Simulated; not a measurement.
# Re4Se4, PBE with spin-orbit coupling: a self-consistent calculation at fixed positions

Program: an electronic-structure code (development build), plane waves with its own PAW datasets. The cell is a known structure type with other elements put in, at an estimated volume. It was generated, and needn't be a real material.

## Input

Lengths are in Å, energies in eV and positions fractional. Keys for the starting density, mixing and convergence are left out.

```yaml
crystal:
  lattice:
    - [3.013215, 3.908107, 0.0]
    - [3.013215, -3.908107, 0.0]
    - [0.0, 0.0, 6.6434]
  atoms:
    - { symbol: Re, position: [0.0, 0.25, 0.4527], spin: 2, spin_axis: [0.0, 0.0, 1.0] }
    - { symbol: Re, position: [0.5, 0.75, 0.4527], spin: 2, spin_axis: [0.0, 0.0, 1.0] }
    - { symbol: Re, position: [0.0, 0.75, 0.5473], spin: 2, spin_axis: [0.0, 0.0, 1.0] }
    - { symbol: Re, position: [0.5, 0.25, 0.5473], spin: 2, spin_axis: [0.0, 0.0, 1.0] }
    - { symbol: Se, position: [0.25, 0.0, 0.2213] }
    - { symbol: Se, position: [0.75, 0.5, 0.2213] }
    - { symbol: Se, position: [0.25, 0.5, 0.7787] }
    - { symbol: Se, position: [0.75, 0.0, 0.7787] }
kpoints:
  mp_grid: { grid: [4, 4, 3], shift: [0.0, 0.0, 0.5] }
magnetization:
  noncollinear: true
  spin_orbit: true
scf:
  occupations: { method: fermi_dirac, width: 0.0675 }
hamiltonian:
  pseudopotentials: { kind: paw_fr }
  xc: pbe
basis:
  ecutwfc: 420
```

## Result

- Free energy: -65452.8572 eV per cell, -8181.6072 eV per atom (its zero depends on the PAW datasets)
- Energy extrapolated to zero smearing: -65452.7926 eV per cell
- Valence electrons: 124
- k-points at the start of the run: 14
- Spin: spinor wavefunctions, with every site's spin moment under 0.01 μB

Electrons near each atom are the smooth valence density's integral over a sphere (radii in Å: Re 1.40, Se 1.40). The spheres may overlap, only waves up to 11 Å⁻¹ are summed, and the values aren't ionic charges.

| Atom | Electrons |
|---|---|
| Re 1 | 14.18 |
| Re 2 | 14.18 |
| Re 3 | 14.18 |
| Re 4 | 14.18 |
| Se 5 | 15.24 |
| Se 6 | 15.24 |
| Se 7 | 15.24 |
| Se 8 | 15.24 |

Long-wave Fourier components of the smooth valence density, as its integral over the cell times exp(-iG·r), in electrons:

| h k l | d, Å | Re | Im |
|---|---|---|---|
| 0 0 1 | 6.643 | -39.7 | 0.00 |
| 1 -1 1 | 3.369 | -34.8 | 0.00 |
| 1 -1 -1 | 3.369 | 34.8 | 0.00 |
| 0 0 2 | 3.322 | -12.8 | 0.00 |
| 1 1 1 | 2.744 | -48.7 | 0.00 |
| 1 1 -1 | 2.744 | 48.7 | 0.00 |
| 1 -1 2 | 2.531 | -28.5 | 0.00 |
| 1 -1 -2 | 2.531 | 28.5 | 0.00 |
| 0 2 0 | 2.386 | 12.3 | 0.00 |
| 2 0 0 | 2.386 | -12.3 | 0.00 |
| 0 2 1 | 2.246 | 27.5 | 0.00 |
| 0 2 -1 | 2.246 | 27.5 | 0.00 |
| 2 0 1 | 2.246 | -27.5 | 0.00 |
| 2 0 -1 | 2.246 | -27.5 | 0.00 |

This state isn't known to be the ground state.
